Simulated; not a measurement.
# As4F8, a composed functional: a self-consistent calculation at fixed positions

Program: an electronic-structure code (development build), plane waves with its own PAW datasets. The cell is a known structure type with other elements put in, at an estimated volume. It was generated, and needn't be a real material.

## Input

Lengths are in Å, energies in eV and positions fractional. Keys for the starting density, mixing and convergence are left out.

```yaml
crystal:
  lattice:
    - [0.0, 4.900874, 0.0]
    - [5.921075, -2.450437, 0.0]
    - [1.632973, 0.0, -5.074549]
  atoms:
    - { symbol: As, position: [0.5, 0.5, 0.0] }
    - { symbol: As, position: [0.0, 0.5, 0.5] }
    - { symbol: As, position: [0.268, 0.0, 0.75] }
    - { symbol: As, position: [0.732, 0.0, 0.25] }
    - { symbol: F, position: [0.2417, 0.3574, 0.348] }
    - { symbol: F, position: [0.8843, 0.6426, 0.152] }
    - { symbol: F, position: [0.7583, 0.6426, 0.652] }
    - { symbol: F, position: [0.1157, 0.3574, 0.848] }
    - { symbol: F, position: [0.5093, 0.1866, 0.027] }
    - { symbol: F, position: [0.3227, 0.8134, 0.473] }
    - { symbol: F, position: [0.4907, 0.8134, 0.973] }
    - { symbol: F, position: [0.6773, 0.1866, 0.527] }
kpoints:
  mp_grid: { grid: [4, 3, 4], shift: [0.0, 0.0, 0.0] }
magnetization:
  spin_polarized: false
scf:
  occupations: { method: fermi_dirac, width: 0.1164 }
  lower_state_search: "off"
hamiltonian:
  pseudopotentials: { kind: paw }
  xc: { exchange: r2scan, correlation: pbe }
basis:
  ecutwfc: 500
```

## Result

- Free energy: -25921.3544 eV per cell, -2160.1129 eV per atom (its zero depends on the PAW datasets)
- Energy extrapolated to zero smearing: -25921.2440 eV per cell
- Valence electrons: 116
- k-points at the start of the run: 26
- Spin: not polarised

Electrons near each atom are the smooth valence density's integral over a sphere (radii in Å: As 1.40, F 0.96). The spheres may overlap, only waves up to 11 Å⁻¹ are summed, and the values aren't ionic charges.

| Atom | Electrons |
|---|---|
| As 1 | 14.25 |
| As 2 | 14.25 |
| As 3 | 13.82 |
| As 4 | 13.82 |
| F 5 | 6.77 |
| F 6 | 6.76 |
| F 7 | 6.77 |
| F 8 | 6.76 |
| F 9 | 6.78 |
| F 10 | 6.78 |
| F 11 | 6.78 |
| F 12 | 6.78 |

Long-wave Fourier components of the smooth valence density, as its integral over the cell times exp(-iG·r), in electrons:

| h k l | d, Å | Re | Im |
|---|---|---|---|
| 0 1 0 | 5.636 | -5.88 | 0.00 |
| 1 0 0 | 4.495 | -10.5 | 0.00 |
| 1 -1 0 | 4.495 | -10.5 | 0.00 |
| 1 0 1 | 3.589 | -6.33 | 0.00 |
| 1 -1 -1 | 3.589 | 6.33 | 0.00 |
| 1 0 -1 | 3.178 | -37.8 | 0.00 |
| 1 -1 1 | 3.178 | 37.8 | 0.00 |
| 1 1 0 | 2.982 | -18.0 | 0.00 |
| 1 -2 0 | 2.982 | -18.0 | 0.00 |
| 1 1 1 | 2.897 | 34.0 | 0.00 |
| 1 -2 -1 | 2.897 | -34.0 | 0.00 |
| 0 2 0 | 2.818 | 18.5 | 0.00 |
| 0 1 2 | 2.635 | -16.0 | 0.00 |
| 0 0 2 | 2.537 | 11.9 | 0.00 |

This state isn't known to be the ground state.
